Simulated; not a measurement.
# Bi2Te2S, LC-ωPBE: a self-consistent calculation at fixed positions

Program: an electronic-structure code (development build), plane waves with its own PAW datasets. The cell is strained, with displaced atoms. It was generated, and needn't be a real material.

## Input

Lengths are in Å, energies in eV and positions fractional. Keys for the starting density, mixing and convergence are left out.

```yaml
crystal:
  lattice:
    - [0.823501, -4.140385, -0.024621]
    - [0.914787, -1.977382, -3.819055]
    - [9.546865, 4.349499, -0.104637]
  atoms:
    - { symbol: Bi, position: [0.776247, 0.598987, 0.174323] }
    - { symbol: Bi, position: [0.215099, 0.378904, 0.816472] }
    - { symbol: Te, position: [0.561537, 0.217686, 0.344184] }
    - { symbol: Te, position: [0.412995, 0.758349, 0.636536] }
    - { symbol: S, position: [5.7e-05, 0.019975, 0.999247] }
kpoints:
  mp_grid: { grid: [4, 3, 1], shift: [0, 0, 0] }
magnetization:
  spin_polarized: false
scf:
  occupations: { method: methfessel_paxton, width: 0.1258 }
hamiltonian:
  pseudopotentials: { kind: paw }
  xc: lc_wpbe
basis:
  ecutwfc: 420
```

## Result

The hybrid ran on the mesh above. Its free energy and density were then corrected to a 5×5×2 mesh, by adding the change that a PBE run showed between the two meshes.

- Free energy: -39630.5847 eV per cell, -7926.1169 eV per atom (its zero depends on the PAW datasets)
- Valence electrons: 68
- k-points at the start of the run: 7
- Spin: not polarised

Electrons near each atom are the smooth valence density's integral over a sphere (radii in Å: Bi 1.40, Te 1.40, S 1.32). The spheres may overlap, only waves up to 11 Å⁻¹ are summed, and the values aren't ionic charges.

| Atom | Electrons |
|---|---|
| Bi 1 | 12.54 |
| Bi 2 | 12.50 |
| Te 3 | 14.09 |
| Te 4 | 14.05 |
| S 5 | 5.26 |

Long-wave Fourier components of the smooth valence density, as its integral over the cell times exp(-iG·r), in electrons:

| h k l | d, Å | Re | Im |
|---|---|---|---|
| 0 0 1 | 10.105 | -0.70 | -0.74 |
| 0 0 2 | 5.053 | -16.5 | -1.63 |
| 0 1 0 | 3.800 | -8.26 | -1.28 |
| 0 1 1 | 3.740 | -10.8 | -2.58 |
| 1 1 0 | 3.676 | -3.71 | -0.72 |
| 1 0 -1 | 3.674 | -7.46 | 0.08 |
| 1 1 -1 | 3.619 | -12.7 | -2.13 |
| 1 0 0 | 3.552 | -12.2 | -1.41 |
| 0 1 -1 | 3.399 | 2.09 | -0.84 |
| 0 0 3 | 3.368 | 5.09 | 2.01 |
| 1 0 -2 | 3.362 | 1.60 | -0.11 |
| 1 1 1 | 3.311 | -1.40 | 0.06 |
| 0 1 2 | 3.273 | 37.8 | 5.37 |
| 1 1 -2 | 3.189 | 35.3 | 0.75 |

This state isn't known to be the ground state.
